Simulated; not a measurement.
# Sr3N2, r2SCAN: a self-consistent calculation at fixed positions

Program: an electronic-structure code (development build), plane waves with its own PAW datasets. The cell is a crystal's, with a point defect. It was generated, and needn't be a real material.

## Input

Lengths are in Å, energies in eV and positions fractional. Keys for the starting density, mixing and convergence are left out.

```yaml
crystal:
  lattice:
    - [5.683113, 3.125491, -0.04786]
    - [-1.977537, 3.26954, -0.018722]
    - [1.869085, 0.989707, 6.539458]
  atoms:
    - { symbol: Sr, position: [0.222009, 0.496327, 0.788732] }
    - { symbol: Sr, position: [0.257387, 0.027459, 0.197169] }
    - { symbol: Sr, position: [0.769546, 0.530935, 0.20489] }
    - { symbol: "N", position: [0.973138, 0.990185, 0.986248] }
    - { symbol: "N", position: [0.515282, 0.45447, 0.012556] }
kpoints:
  mp_grid: { grid: [3, 5, 3], shift: [0.5, 0.0, 0.0] }
magnetization:
  spin_polarized: false
scf:
  occupations: { method: fermi_dirac }
  lower_state_search: "off"
hamiltonian:
  pseudopotentials: { kind: paw }
  xc: r2scan
basis:
  ecutwfc: 500
```

## Result

- Free energy: -11434.5123 eV per cell, -2286.9025 eV per atom (its zero depends on the PAW datasets)
- Energy extrapolated to zero smearing: -11434.4487 eV per cell
- Valence electrons: 40
- k-points at the start of the run: 23
- Spin: not polarised

Electrons near each atom are the smooth valence density's integral over a sphere (radii in Å: Sr 1.40, N 1.02). The spheres may overlap, only waves up to 11 Å⁻¹ are summed, and the values aren't ionic charges.

| Atom | Electrons |
|---|---|
| Sr 1 | 8.07 |
| Sr 2 | 8.16 |
| Sr 3 | 8.19 |
| N 4 | 4.64 |
| N 5 | 4.55 |

Long-wave Fourier components of the smooth valence density, as the integral over the cell of the density times exp(-iG·r), in electrons:

| h k l | d, Å | Re | Im |
|---|---|---|---|
| 0 0 1 | 6.555 | 16.9 | -7.50 |
| 1 0 0 | 6.182 | 1.94 | -6.49 |
| 1 0 1 | 5.374 | 7.42 | 0.70 |
| 1 0 -1 | 3.945 | -5.27 | -1.92 |
| 0 1 0 | 3.818 | -5.66 | -0.91 |
| 1 0 2 | 3.340 | 0.78 | 6.58 |
| 0 1 -1 | 3.314 | -0.91 | 3.36 |
| 1 -1 0 | 3.302 | 7.68 | -6.19 |
| 0 1 1 | 3.284 | -0.61 | -5.09 |
| 0 0 2 | 3.277 | -5.66 | -3.49 |
| 1 1 0 | 3.197 | 3.81 | -3.09 |
| 2 0 1 | 3.189 | 6.27 | 5.30 |
| 1 -1 1 | 3.172 | -7.16 | -4.38 |
| 2 0 0 | 3.091 | -7.16 | 0.52 |

This state isn't known to be the ground state.
